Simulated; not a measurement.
# F12Na2Tl4TiRh, PBE +U: a self-consistent calculation at fixed positions

Program: an electronic-structure code (development build), plane waves with its own PAW datasets. The cell is a crystal's, with a point defect. It was generated, and needn't be a real material.

## Input

Lengths are in Å, energies in eV and positions fractional. Keys for the starting density, mixing and convergence are left out.

```yaml
crystal:
  lattice:
    - [-4.18751, 0.069494, 4.2707]
    - [4.18779, -0.065966, 4.27098]
    - [-0.13546, 8.257964, 0.003528]
  atoms:
    - { symbol: F, position: [0.271925, 0.72776, 0.508978] }
    - { symbol: F, position: [0.768164, 0.235231, 0.00888] }
    - { symbol: F, position: [0.00812, 0.016932, 0.240476] }
    - { symbol: F, position: [0.503928, 0.490426, 0.720864] }
    - { symbol: F, position: [0.231061, 0.772724, 0.986796] }
    - { symbol: F, position: [0.722235, 0.254601, 0.509261] }
    - { symbol: F, position: [0.996722, 0.992356, 0.771474] }
    - { symbol: F, position: [0.513295, 0.495616, 0.262336] }
    - { symbol: F, position: [0.222453, 0.236722, 0.008295] }
    - { symbol: F, position: [0.727738, 0.749242, 0.50392] }
    - { symbol: F, position: [0.261178, 0.265943, 0.49685] }
    - { symbol: F, position: [0.738081, 0.762369, 0.996081] }
    - { symbol: Na, position: [0.997235, 0.992326, 0.491433] }
    - { symbol: Na, position: [0.496096, 0.505749, 0.002782] }
    - { symbol: Tl, position: [0.981964, 0.489751, 0.251949] }
    - { symbol: Tl, position: [0.488128, 0.026067, 0.743274] }
    - { symbol: Tl, position: [0.006783, 0.49423, 0.756611] }
    - { symbol: Tl, position: [0.507515, 0.993228, 0.240365] }
    - { symbol: Ti, position: [0.022363, 0.987171, 0.002629], spin: 1.0 }
    - { symbol: Rh, position: [0.503, 0.503064, 0.513586], spin: -1.0 }
kpoints:
  mp_grid: { grid: [3, 3, 2], shift: [0.5, 0.5, 0.5] }
magnetization:
  spin_polarized: true
scf:
  occupations: { method: cold, width: 0.1891 }
hamiltonian:
  pseudopotentials: { kind: paw }
  xc: pbe
  hubbard:
    sites: [{ species: Ti, l: d, u_eff: 3.65 }]
    projectors: all-electron-ortho-atomic
total_charge: 2
basis:
  ecutwfc: 420
```

## Result

- Free energy: -67374.6656 eV per cell, -3368.7333 eV per atom (its zero depends on the PAW datasets)
- Energy extrapolated to zero smearing: -67374.6724 eV per cell
- Valence electrons: 181
- k-points at the start of the run: 9
- Spin: collinear
- Total spin moment of the cell: about -1.1 μB

Electrons near each atom are the smooth valence density's integral over a sphere (radii in Å: F 0.96, Na 1.40, Tl 1.40, Ti 1.40, Rh 1.40). The spheres may overlap, only waves up to 11 Å⁻¹ are summed, and the values aren't ionic charges. The spin moments are the program's own, from other spheres that don't overlap.

| Atom | Electrons | Spin moment, μB |
|---|---|---|
| F 1 | 6.68 | -0.06 |
| F 2 | 6.67 | -0.01 |
| F 3 | 6.69 | 0.00 |
| F 4 | 6.81 | -0.11 |
| F 5 | 6.74 | 0.00 |
| F 6 | 6.67 | -0.04 |
| F 7 | 6.69 | 0.00 |
| F 8 | 6.64 | -0.07 |
| F 9 | 6.69 | 0.00 |
| F 10 | 6.65 | -0.02 |
| F 11 | 6.64 | -0.02 |
| F 12 | 6.66 | -0.01 |
| Na 13 | 8.51 | 0.00 |
| Na 14 | 8.51 | 0.00 |
| Tl 15 | 11.08 | -0.01 |
| Tl 16 | 11.08 | -0.02 |
| Tl 17 | 11.08 | -0.01 |
| Tl 18 | 11.08 | -0.02 |
| Ti 19 | 11.57 | 0.00 |
| Rh 20 | 16.99 | -0.46 |

Eigenvalues of the Hubbard occupation matrices (spin up; spin down):

- Ti 19 3d: 0.13 0.14 0.15 0.24 0.26; 0.13 0.14 0.15 0.24 0.26

Long-wave Fourier components of the smooth valence density, as its integral over the cell times exp(-iG·r), in electrons:

| h k l | d, Å | Re | Im |
|---|---|---|---|
| 0 0 1 | 8.255 | -4.69 | 1.12 |
| 0 1 0 | 5.979 | -3.98 | -1.68 |
| 1 0 0 | 5.979 | -6.02 | -0.07 |
| 1 0 1 | 4.898 | 18.4 | -3.16 |
| 0 1 -1 | 4.895 | 15.1 | 2.06 |
| 0 1 1 | 4.791 | 13.6 | -1.05 |
| 1 0 -1 | 4.788 | 12.9 | 0.03 |
| 1 1 0 | 4.271 | 24.9 | -2.79 |
| 1 -1 0 | 4.186 | 25.4 | -1.11 |
| 0 0 2 | 4.127 | 25.3 | -4.57 |
| 1 1 1 | 3.795 | -8.84 | -2.34 |
| 1 1 -1 | 3.792 | -0.46 | -4.60 |
| 1 -1 1 | 3.783 | -2.89 | -1.61 |
| 1 -1 -1 | 3.685 | -7.03 | -0.55 |

This state isn't known to be the ground state.
